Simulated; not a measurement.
# Fe2Cr4S8, a composed functional: a self-consistent calculation at fixed positions

Program: an electronic-structure code (development build), plane waves with its own PAW datasets. The cell is strained, with displaced atoms. It was generated, and needn't be a real material.

## Input

Lengths are in Å, energies in eV and positions fractional. Keys for the starting density, mixing and convergence are left out.

```yaml
crystal:
  lattice:
    - [-0.02101, 4.935945, 4.871558]
    - [4.825306, -0.151122, 5.00167]
    - [4.789867, 5.030619, -0.115683]
  atoms:
    - { symbol: Fe, position: [0.00194, 0.994342, 0.962651] }
    - { symbol: Fe, position: [0.284587, 0.25436, 0.214482] }
    - { symbol: Cr, position: [0.599759, 0.635133, 0.655193] }
    - { symbol: Cr, position: [0.136009, 0.630376, 0.635282] }
    - { symbol: Cr, position: [0.615524, 0.601928, 0.138679] }
    - { symbol: Cr, position: [0.583621, 0.114796, 0.673552] }
    - { symbol: S, position: [0.377113, 0.398454, 0.401815] }
    - { symbol: S, position: [0.393341, 0.846176, 0.920968] }
    - { symbol: S, position: [0.362465, 0.422164, 0.915348] }
    - { symbol: S, position: [0.905153, 0.357039, 0.88988] }
    - { symbol: S, position: [0.805207, 0.414568, 0.402817] }
    - { symbol: S, position: [0.882221, 0.852386, 0.848713] }
    - { symbol: S, position: [0.369498, 0.841255, 0.404111] }
    - { symbol: S, position: [0.870706, 0.869705, 0.408211] }
kpoints:
  mp_grid: { grid: [3, 3, 3], shift: [0.0, 0.5, 0.5] }
magnetization:
  spin_polarized: false
scf:
  occupations: { method: fermi_dirac }
  lower_state_search: "off"
hamiltonian:
  pseudopotentials: { kind: paw }
  xc: { exchange: { slater: 0.13, pbe: 0.87 }, correlation: pbe }
basis:
  ecutwfc: 420
```

## Result

- Free energy: -29573.4842 eV per cell, -2112.3917 eV per atom (its zero depends on the PAW datasets)
- Energy extrapolated to zero smearing: -29573.1033 eV per cell
- Valence electrons: 136
- k-points at the start of the run: 14
- Spin: not polarised

Electrons near each atom are the smooth valence density's integral over a sphere (radii in Å: Fe 1.40, Cr 1.40, S 1.32). The spheres may overlap, only waves up to 11 Å⁻¹ are summed, and the values aren't ionic charges.

| Atom | Electrons |
|---|---|
| Fe 1 | 15.89 |
| Fe 2 | 16.10 |
| Cr 3 | 13.54 |
| Cr 4 | 13.85 |
| Cr 5 | 13.70 |
| Cr 6 | 13.24 |
| S 7 | 5.50 |
| S 8 | 5.57 |
| S 9 | 6.06 |
| S 10 | 5.39 |
| S 11 | 5.34 |
| S 12 | 5.65 |
| S 13 | 5.44 |
| S 14 | 5.23 |

Long-wave Fourier components of the smooth valence density, as its integral over the cell times exp(-iG·r), in electrons:

| h k l | d, Å | Re | Im |
|---|---|---|---|
| 0 1 0 | 5.838 | -6.94 | 7.60 |
| 0 0 1 | 5.782 | 3.40 | 11.0 |
| 1 0 0 | 5.645 | -11.4 | -1.49 |
| 1 1 1 | 5.612 | -4.74 | -2.35 |
| 1 0 1 | 5.054 | 0.66 | 3.24 |
| 1 1 0 | 4.990 | 4.26 | 3.37 |
| 0 1 1 | 4.818 | -2.77 | 0.95 |
| 0 1 -1 | 3.641 | 25.4 | -11.7 |
| 1 -1 0 | 3.507 | 25.1 | -1.64 |
| 1 2 1 | 3.470 | 23.3 | 0.22 |
| 1 1 2 | 3.468 | 23.7 | 5.79 |
| 2 1 1 | 3.467 | 23.7 | 4.04 |
| 1 0 -1 | 3.462 | 21.5 | -4.84 |
| 1 -1 1 | 3.083 | 19.8 | -22.6 |

This state isn't known to be the ground state.
